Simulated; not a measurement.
# Hg2Bi4Se8Ni, a composed functional: a self-consistent calculation at fixed positions

Program: an electronic-structure code (development build), plane waves with its own PAW datasets. The cell is a crystal's, with a point defect. It was generated, and needn't be a real material.

## Input

Lengths are in Å, energies in eV and positions fractional. Keys for the starting density, mixing and convergence are left out.

```yaml
crystal:
  lattice:
    - [-0.024506, 4.2557, 0.070324]
    - [7.485767, -2.170615, 0.056586]
    - [-0.655938, 1.9172, -12.802912]
  atoms:
    - { symbol: Hg, position: [0.950475, 0.9623, 0.00266] }
    - { symbol: Hg, position: [0.97168, 0.532278, 0.520444] }
    - { symbol: Bi, position: [0.266079, 0.11559, 0.608931] }
    - { symbol: Bi, position: [0.758066, 0.895138, 0.375675] }
    - { symbol: Bi, position: [0.441104, 0.582334, 0.834679] }
    - { symbol: Bi, position: [0.659203, 0.413762, 0.147635] }
    - { symbol: Se, position: [0.684594, 0.305984, 0.932754] }
    - { symbol: Se, position: [0.326613, 0.65939, 0.055974] }
    - { symbol: Se, position: [0.948628, 0.824828, 0.807938] }
    - { symbol: Se, position: [0.993483, 0.174101, 0.185413] }
    - { symbol: Se, position: [0.659259, 0.819201, 0.577709] }
    - { symbol: Se, position: [0.409605, 0.20639, 0.439879] }
    - { symbol: Se, position: [0.831373, 0.390079, 0.693949] }
    - { symbol: Se, position: [0.168351, 0.635944, 0.33462] }
    - { symbol: Ni, position: [0.455399, 0.939488, 0.169892] }
kpoints:
  mp_grid: { grid: [5, 3, 2], shift: [0.0, 0.0, 0.0] }
magnetization:
  spin_polarized: false
scf:
  occupations: { method: fermi_dirac }
  lower_state_search: "off"
hamiltonian:
  pseudopotentials: { kind: paw }
  xc: { exchange: r2scan, correlation: pbe }
total_charge: 1
basis:
  ecutwfc: 500
```

## Result

- Free energy: -126965.1578 eV per cell, -8464.3439 eV per atom (its zero depends on the PAW datasets)
- Energy extrapolated to zero smearing: -126965.0530 eV per cell
- Valence electrons: 245
- k-points at the start of the run: 16
- Spin: not polarised

Electrons near each atom are the smooth valence density's integral over a sphere (radii in Å: Hg 1.40, Bi 1.40, Se 1.40, Ni 1.38). The spheres may overlap, only waves up to 11 Å⁻¹ are summed, and the values aren't ionic charges.

| Atom | Electrons |
|---|---|
| Hg 1 | 18.41 |
| Hg 2 | 18.54 |
| Bi 3 | 12.76 |
| Bi 4 | 12.60 |
| Bi 5 | 12.66 |
| Bi 6 | 12.55 |
| Se 7 | 14.86 |
| Se 8 | 14.98 |
| Se 9 | 15.09 |
| Se 10 | 15.03 |
| Se 11 | 14.99 |
| Se 12 | 15.19 |
| Se 13 | 15.02 |
| Se 14 | 14.99 |
| Ni 15 | 17.19 |

Long-wave Fourier components of the smooth valence density, as its integral over the cell times exp(-iG·r), in electrons:

| h k l | d, Å | Re | Im |
|---|---|---|---|
| 0 0 1 | 12.824 | 2.32 | -9.35 |
| 0 1 0 | 7.459 | 2.68 | 12.8 |
| 0 1 -1 | 6.631 | 10.4 | 19.7 |
| 0 0 2 | 6.412 | 19.6 | -18.2 |
| 0 1 1 | 6.279 | 6.21 | -16.7 |
| 0 1 -2 | 5.020 | 16.3 | 9.93 |
| 0 1 2 | 4.718 | -11.3 | -10.2 |
| 0 0 3 | 4.275 | -18.4 | -1.60 |
| 1 -1 0 | 4.063 | -9.94 | -4.33 |
| 1 0 0 | 4.057 | 8.14 | 16.8 |
| 1 -1 1 | 4.044 | 29.1 | 31.1 |
| 1 0 1 | 3.995 | -25.2 | 14.7 |
| 0 1 -3 | 3.813 | -5.04 | -1.85 |
| 1 0 -1 | 3.752 | 15.0 | -6.41 |

This state isn't known to be the ground state.
